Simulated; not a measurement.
# HoSn2Pb2, a composed functional: a self-consistent calculation at fixed positions

Program: an electronic-structure code (development build), plane waves with its own PAW datasets. The cell is a known structure type with other elements put in, at an estimated volume. It was generated, and needn't be a real material.

## Input

Lengths are in Å, energies in eV and positions fractional. Keys for the starting density, mixing and convergence are left out.

```yaml
crystal:
  lattice:
    - [0.0, 4.892968, 0.0]
    - [4.892968, 0.0, 0.0]
    - [2.446484, 2.446484, -5.799445]
  atoms:
    - { symbol: Ho, position: [0.0, 0.0, 0.0] }
    - { symbol: Sn, position: [0.375, 0.375, 0.25] }
    - { symbol: Sn, position: [0.625, 0.625, 0.75] }
    - { symbol: Pb, position: [0.75, 0.25, 0.5] }
    - { symbol: Pb, position: [0.25, 0.75, 0.5] }
kpoints:
  mp_grid: { grid: [2, 2, 2], shift: [0, 0, 0] }
magnetization:
  spin_polarized: false
scf:
  occupations: { method: fermi_dirac, width: 0.0385 }
hamiltonian:
  pseudopotentials: { kind: paw }
  xc: { preset: r2scan0, exx: 0.208 }
basis:
  ecutwfc: 500
```

## Result

The hybrid ran on the mesh above. Its free energy and density were then corrected to a 4×4×3 mesh, by adding the change that an r2SCAN run showed between the two meshes.

- Free energy: -47236.8202 eV per cell, -9447.3640 eV per atom (its zero depends on the PAW datasets)
- Valence electrons: 77
- Spin: not polarised

Electrons near each atom are the smooth valence density's integral over a sphere (radii in Å: Ho 1.40, Sn 1.40, Pb 1.40). The spheres may overlap, only waves up to 11 Å⁻¹ are summed, and the values aren't ionic charges.

| Atom | Electrons |
|---|---|
| Ho 1 | 18.64 |
| Sn 2 | 12.41 |
| Sn 3 | 12.41 |
| Pb 4 | 12.23 |
| Pb 5 | 12.23 |

Long-wave Fourier components of the smooth valence density, as its integral over the cell times exp(-iG·r), in electrons:

| h k l | d, Å | Re | Im |
|---|---|---|---|
| 0 0 1 | 5.799 | -5.11 | 0.00 |
| 0 1 0 | 4.508 | 1.41 | 0.00 |
| 0 1 1 | 4.508 | 1.42 | 0.00 |
| 1 0 0 | 4.508 | 1.41 | 0.00 |
| 1 0 1 | 4.508 | 1.42 | 0.00 |
| 1 1 1 | 3.460 | 15.8 | 0.00 |
| 1 -1 0 | 3.460 | 15.8 | 0.00 |
| 0 1 2 | 3.034 | 25.1 | 0.00 |
| 0 1 -1 | 3.034 | 25.1 | 0.00 |
| 1 0 2 | 3.034 | 25.1 | 0.00 |
| 1 0 -1 | 3.034 | 25.1 | 0.00 |
| 1 1 0 | 2.971 | 28.2 | 0.00 |
| 1 1 2 | 2.971 | 28.2 | 0.00 |
| 1 -1 1 | 2.971 | 28.2 | 0.00 |

This state isn't known to be the ground state.
